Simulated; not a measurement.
# Y2Al3Ge2, r2SCAN: a self-consistent calculation at fixed positions

Program: an electronic-structure code (development build), plane waves with its own PAW datasets. The cell is a known structure type with other elements put in, then strained and with its atoms displaced. It was generated, and needn't be a real material.

## Input

Lengths are in Å, energies in eV and positions fractional. Keys for the starting density, mixing and convergence are left out.

```yaml
crystal:
  lattice:
    - [-0.011422, 4.117412, -0.005527]
    - [5.17816, -2.073169, -0.006405]
    - [1.330938, 0.005196, -6.564984]
  atoms:
    - { symbol: "Y", position: [0.615024, 0.238997, 0.677761] }
    - { symbol: "Y", position: [0.377754, 0.762329, 0.318845] }
    - { symbol: Al, position: [0.316071, 0.614332, 0.856633] }
    - { symbol: Al, position: [0.688967, 0.387276, 0.135373] }
    - { symbol: Al, position: [0.00638, 0.001378, 0.999996] }
    - { symbol: Ge, position: [0.092472, 0.189344, 0.361277] }
    - { symbol: Ge, position: [0.909516, 0.810134, 0.643892] }
kpoints:
  mp_grid: { grid: [5, 4, 3], shift: [0.0, 0.0, 0.0] }
magnetization:
  spin_polarized: false
scf:
  occupations: { method: fermi_dirac, width: 0.1295 }
  lower_state_search: "off"
hamiltonian:
  pseudopotentials: { kind: paw }
  xc: r2scan
basis:
  ecutwfc: 500
```

## Result

- Free energy: -17950.5717 eV per cell, -2564.3674 eV per atom (its zero depends on the PAW datasets)
- Energy extrapolated to zero smearing: -17950.5179 eV per cell
- Valence electrons: 59
- k-points at the start of the run: 31
- Spin: not polarised

Electrons near each atom are the smooth valence density's integral over a sphere (radii in Å: Y 1.40, Al 1.40, Ge 1.40). The spheres may overlap, only waves up to 11 Å⁻¹ are summed, and the values aren't ionic charges.

| Atom | Electrons |
|---|---|
| Y 1 | 8.94 |
| Y 2 | 8.93 |
| Al 3 | 2.07 |
| Al 4 | 2.03 |
| Al 5 | 2.01 |
| Ge 6 | 13.23 |
| Ge 7 | 13.25 |

Long-wave Fourier components of the smooth valence density, as its integral over the cell times exp(-iG·r), in electrons:

| h k l | d, Å | Re | Im |
|---|---|---|---|
| 0 0 1 | 6.563 | -19.0 | 0.25 |
| 0 1 0 | 5.067 | 9.22 | 0.01 |
| 0 1 1 | 4.467 | -10.4 | 0.34 |
| 1 -1 0 | 3.823 | 8.56 | -0.44 |
| 1 0 0 | 3.807 | 8.84 | -0.37 |
| 0 1 -1 | 3.671 | -0.55 | 0.37 |
| 1 -1 -1 | 3.413 | -22.1 | -0.28 |
| 1 0 1 | 3.410 | -21.9 | 0.29 |
| 0 0 2 | 3.281 | -11.0 | -0.03 |
| 1 -1 1 | 3.203 | 8.53 | 0.39 |
| 1 0 -1 | 3.187 | 7.57 | 0.13 |
| 0 1 2 | 3.047 | 7.68 | -0.68 |
| 1 -2 0 | 2.619 | 1.72 | 0.19 |
| 1 1 0 | 2.604 | 2.35 | 0.10 |

This state isn't known to be the ground state.
